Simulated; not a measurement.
# Ti8O16, PBEsol +U: a self-consistent calculation at fixed positions

Program: an electronic-structure code (development build), plane waves with its own PAW datasets. The cell is a crystal's, with a point defect. It was generated, and needn't be a real material.

## Input

Lengths are in Å, energies in eV and positions fractional. Keys for the starting density, mixing and convergence are left out.

```yaml
crystal:
  lattice:
    - [4.58313881, 4.58313881, 0.0]
    - [-4.58313881, 4.58313881, 0.0]
    - [0.0, 0.0, 5.91224907]
  atoms:
    - { symbol: Ti, position: [0.0, 0.00631974, 0.008060893] }
    - { symbol: Ti, position: [0.0, 0.00631974, 0.491939107] }
    - { symbol: Ti, position: [0.5, 0.5, 0.0] }
    - { symbol: Ti, position: [0.5, 0.5, 0.5] }
    - { symbol: Ti, position: [0.5, 0.0, 0.25] }
    - { symbol: Ti, position: [0.5, 0.0, 0.75] }
    - { symbol: Ti, position: [0.0, 0.5, 0.25] }
    - { symbol: Ti, position: [0.0, 0.490304431, 0.75] }
    - { symbol: O, position: [0.304, 0.0, 0.0] }
    - { symbol: O, position: [0.304, 0.0, 0.5] }
    - { symbol: O, position: [0.804, 0.5, 0.0] }
    - { symbol: O, position: [0.804, 0.5, 0.5] }
    - { symbol: O, position: [0.696, 0.0, 0.0] }
    - { symbol: O, position: [0.696, 0.0, 0.5] }
    - { symbol: O, position: [0.196, 0.5, 0.0] }
    - { symbol: O, position: [0.196, 0.5, 0.5] }
    - { symbol: O, position: [0.5, 0.696, 0.25] }
    - { symbol: O, position: [0.5, 0.696, 0.75] }
    - { symbol: O, position: [0.0, 0.196, 0.25] }
    - { symbol: O, position: [0.0, 0.196, 0.75] }
    - { symbol: O, position: [0.5, 0.304, 0.25] }
    - { symbol: O, position: [0.5, 0.304, 0.75] }
    - { symbol: O, position: [0.0, 0.804, 0.25] }
    - { symbol: O, position: [0.0, 0.804, 0.75], spin: 1.0 }
kpoints:
  mp_grid: { grid: [3, 3, 3], shift: [0.0, 0.0, 0.5] }
magnetization:
  spin_polarized: true
scf:
  occupations: { method: fermi_dirac, width: 0.0186 }
hamiltonian:
  pseudopotentials: { kind: paw }
  xc: pbesol
  hubbard:
    projectors: all-electron-ortho-atomic
    sites: [{ species: O, l: p, u_eff: 6.01 }]
basis:
  ecutwfc: 420
total_charge: 1
```

## Result

- Free energy: -28765.0227 eV per cell, -1198.5426 eV per atom (its zero depends on the PAW datasets)
- Energy extrapolated to zero smearing: -28765.0227 eV per cell
- Valence electrons: 191
- k-points at the start of the run: 8
- Spin: collinear
- Total spin moment of the cell: about 1.0 μB

Electrons near each atom are the smooth valence density's integral over a sphere (radii in Å: Ti 1.40, O 0.95). The spheres may overlap, only waves up to 11 Å⁻¹ are summed, and the values aren't ionic charges. The spin moments are the program's own, from other spheres that don't overlap.

| Atom | Electrons | Spin moment, μB |
|---|---|---|
| Ti 1 | 11.84 | -0.02 |
| Ti 2 | 11.84 | -0.02 |
| Ti 3 | 11.80 | 0.00 |
| Ti 4 | 11.80 | 0.00 |
| Ti 5 | 11.80 | -0.01 |
| Ti 6 | 11.81 | -0.01 |
| Ti 7 | 11.80 | -0.01 |
| Ti 8 | 11.84 | -0.02 |
| O 9 | 5.80 | 0.03 |
| O 10 | 5.80 | 0.03 |
| O 11 | 5.80 | 0.02 |
| O 12 | 5.80 | 0.02 |
| O 13 | 5.80 | 0.03 |
| O 14 | 5.80 | 0.03 |
| O 15 | 5.80 | 0.02 |
| O 16 | 5.80 | 0.02 |
| O 17 | 5.81 | 0.00 |
| O 18 | 5.81 | 0.00 |
| O 19 | 5.84 | 0.00 |
| O 20 | 5.82 | 0.00 |
| O 21 | 5.81 | 0.01 |
| O 22 | 5.81 | 0.00 |
| O 23 | 5.81 | 0.00 |
| O 24 | 5.56 | 0.77 |

Long-wave Fourier components of the smooth valence density, as its integral over the cell times exp(-iG·r), in electrons:

| h k l | d, Å | Re | Im |
|---|---|---|---|
| 0 1 0 | 6.481 | -0.11 | -1.58 |
| 1 0 0 | 6.481 | -0.23 | 0.00 |
| 0 0 1 | 5.912 | 0.00 | -1.18 |
| 1 1 0 | 4.583 | -0.06 | -1.44 |
| 1 -1 0 | 4.583 | -0.06 | 1.44 |
| 0 1 1 | 4.368 | 0.78 | -0.98 |
| 0 1 -1 | 4.368 | -0.78 | 0.98 |
| 1 0 1 | 4.368 | 0.00 | -1.09 |
| 1 0 -1 | 4.368 | 0.00 | 1.09 |
| 1 1 1 | 3.622 | 0.68 | -0.89 |
| 1 1 -1 | 3.622 | -0.68 | 0.89 |
| 1 -1 1 | 3.622 | -0.68 | -0.89 |
| 1 -1 -1 | 3.622 | 0.68 | 0.89 |
| 0 2 0 | 3.241 | 67.8 | -0.45 |

This state isn't known to be the ground state.
